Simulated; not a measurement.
# GaLi8O6, r2SCAN: a self-consistent calculation at fixed positions

Program: an electronic-structure code (development build), plane waves with its own PAW datasets. The cell is a known structure type with other elements put in, at an estimated volume. It was generated, and needn't be a real material.

## Input

Lengths are in Å, energies in eV and positions fractional. Keys for the starting density, mixing and convergence are left out.

```yaml
crystal:
  lattice:
    - [2.669972, 4.624525, 0.0]
    - [-2.669972, 4.624525, 0.0]
    - [0.0, -3.083017, 4.973459]
  atoms:
    - { symbol: Ga, position: [0.0, 0.0, 0.0] }
    - { symbol: Li, position: [0.44, 0.11, 0.33] }
    - { symbol: Li, position: [0.78, 0.44, 0.33] }
    - { symbol: Li, position: [0.11, 0.78, 0.33] }
    - { symbol: Li, position: [0.56, 0.89, 0.67] }
    - { symbol: Li, position: [0.22, 0.56, 0.67] }
    - { symbol: Li, position: [0.89, 0.22, 0.67] }
    - { symbol: Li, position: [0.33, 0.33, 0.99] }
    - { symbol: Li, position: [0.67, 0.67, 0.01] }
    - { symbol: O, position: [0.393, 0.773, 0.249] }
    - { symbol: O, position: [0.083, 0.393, 0.249] }
    - { symbol: O, position: [0.773, 0.083, 0.249] }
    - { symbol: O, position: [0.607, 0.227, 0.751] }
    - { symbol: O, position: [0.917, 0.607, 0.751] }
    - { symbol: O, position: [0.227, 0.917, 0.751] }
kpoints:
  mp_grid: { grid: [4, 4, 4], shift: [0.0, 0.0, 0.0] }
magnetization:
  spin_polarized: false
scf:
  occupations: { method: fermi_dirac }
  lower_state_search: "off"
hamiltonian:
  pseudopotentials: { kind: paw }
  xc: r2scan
basis:
  ecutwfc: 500
```

## Result

- Free energy: -8854.6525 eV per cell, -590.3102 eV per atom (its zero depends on the PAW datasets)
- Energy extrapolated to zero smearing: -8854.5353 eV per cell
- Valence electrons: 73
- k-points at the start of the run: 14
- Spin: not polarised

Electrons near each atom are the smooth valence density's integral over a sphere (radii in Å: Ga 1.40, Li 1.40, O 0.95). The spheres may overlap, only waves up to 11 Å⁻¹ are summed, and the values aren't ionic charges.

| Atom | Electrons |
|---|---|
| Ga 1 | 12.58 |
| Li 2 | 4.66 |
| Li 3 | 4.66 |
| Li 4 | 4.66 |
| Li 5 | 4.66 |
| Li 6 | 4.66 |
| Li 7 | 4.66 |
| Li 8 | 3.12 |
| Li 9 | 3.12 |
| O 10 | 5.74 |
| O 11 | 5.74 |
| O 12 | 5.74 |
| O 13 | 5.74 |
| O 14 | 5.74 |
| O 15 | 5.74 |

Long-wave Fourier components of the smooth valence density, as its integral over the cell times exp(-iG·r), in electrons:

| h k l | d, Å | Re | Im |
|---|---|---|---|
| 0 0 1 | 4.973 | 8.97 | 0.00 |
| 0 1 0 | 4.417 | 11.0 | 0.00 |
| 1 0 0 | 4.417 | 11.0 | 0.00 |
| 1 1 -1 | 4.417 | 11.0 | 0.00 |
| 0 1 -1 | 3.931 | 9.23 | 0.00 |
| 1 0 -1 | 3.931 | 9.23 | 0.00 |
| 1 1 0 | 3.931 | 9.23 | 0.00 |
| 0 1 1 | 2.903 | 5.93 | 0.00 |
| 1 0 1 | 2.903 | 5.93 | 0.00 |
| 1 1 -2 | 2.903 | 5.93 | 0.00 |
| 1 2 -1 | 2.670 | -5.71 | 0.00 |
| 1 -1 0 | 2.670 | -5.71 | 0.00 |
| 2 1 -1 | 2.670 | -5.71 | 0.00 |
| 0 1 -2 | 2.507 | 4.18 | 0.00 |

This state isn't known to be the ground state.
